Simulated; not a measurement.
# Pt2Si2Th, HSE06: a self-consistent calculation at fixed positions

Program: an electronic-structure code (development build), plane waves with its own PAW datasets. The cell is a known structure type with other elements put in, at an estimated volume. It was generated, and needn't be a real material.

## Input

Lengths are in Å, energies in eV and positions fractional. Keys for the starting density, mixing and convergence are left out.

```yaml
crystal:
  lattice:
    - [0.0, 4.324985, 0.0]
    - [4.324985, 0.0, 0.0]
    - [2.162492, 2.162492, -4.990474]
  atoms:
    - { symbol: Pt, position: [0.75, 0.25, 0.5] }
    - { symbol: Pt, position: [0.25, 0.75, 0.5] }
    - { symbol: Si, position: [0.375, 0.375, 0.25] }
    - { symbol: Si, position: [0.625, 0.625, 0.75] }
    - { symbol: Th, position: [0.0, 0.0, 0.0] }
kpoints:
  mp_grid: { grid: [3, 3, 2], shift: [0, 0, 0] }
magnetization:
  spin_polarized: false
scf:
  occupations: { method: gaussian, width: 0.0633 }
hamiltonian:
  pseudopotentials: { kind: paw }
  xc: hse06
basis:
  ecutwfc: 420
```

## Result

The hybrid ran on the mesh above. Its free energy and density were then corrected to a 5×5×4 mesh, by adding the change that a PBE run showed between the two meshes.

- Free energy: -39564.6136 eV per cell, -7912.9227 eV per atom (its zero depends on the PAW datasets)
- Valence electrons: 56
- k-points at the start of the run: 8
- Spin: not polarised

Electrons near each atom are the smooth valence density's integral over a sphere (radii in Å: Pt 1.40, Si 1.40, Th 1.40). The spheres may overlap, only waves up to 11 Å⁻¹ are summed, and the values aren't ionic charges.

| Atom | Electrons |
|---|---|
| Pt 1 | 17.22 |
| Pt 2 | 17.22 |
| Si 3 | 3.64 |
| Si 4 | 3.64 |
| Th 5 | 8.39 |

Long-wave Fourier components of the smooth valence density, as its integral over the cell times exp(-iG·r), in electrons:

| h k l | d, Å | Re | Im |
|---|---|---|---|
| 0 0 1 | 4.990 | -22.1 | 0.00 |
| 0 1 0 | 3.968 | 3.20 | 0.00 |
| 0 1 1 | 3.968 | 3.19 | 0.00 |
| 1 0 0 | 3.968 | 3.20 | 0.00 |
| 1 0 1 | 3.968 | 3.19 | 0.00 |
| 1 1 1 | 3.058 | -16.2 | 0.00 |
| 1 -1 0 | 3.058 | -16.2 | 0.00 |
| 0 1 2 | 2.637 | 3.63 | 0.00 |
| 0 1 -1 | 2.637 | 3.64 | 0.00 |
| 1 0 2 | 2.637 | 3.63 | 0.00 |
| 1 0 -1 | 2.637 | 3.64 | 0.00 |
| 1 1 0 | 2.608 | 21.4 | 0.00 |
| 1 1 2 | 2.608 | 21.4 | 0.00 |
| 1 -1 1 | 2.608 | 21.4 | 0.00 |

This state isn't known to be the ground state.
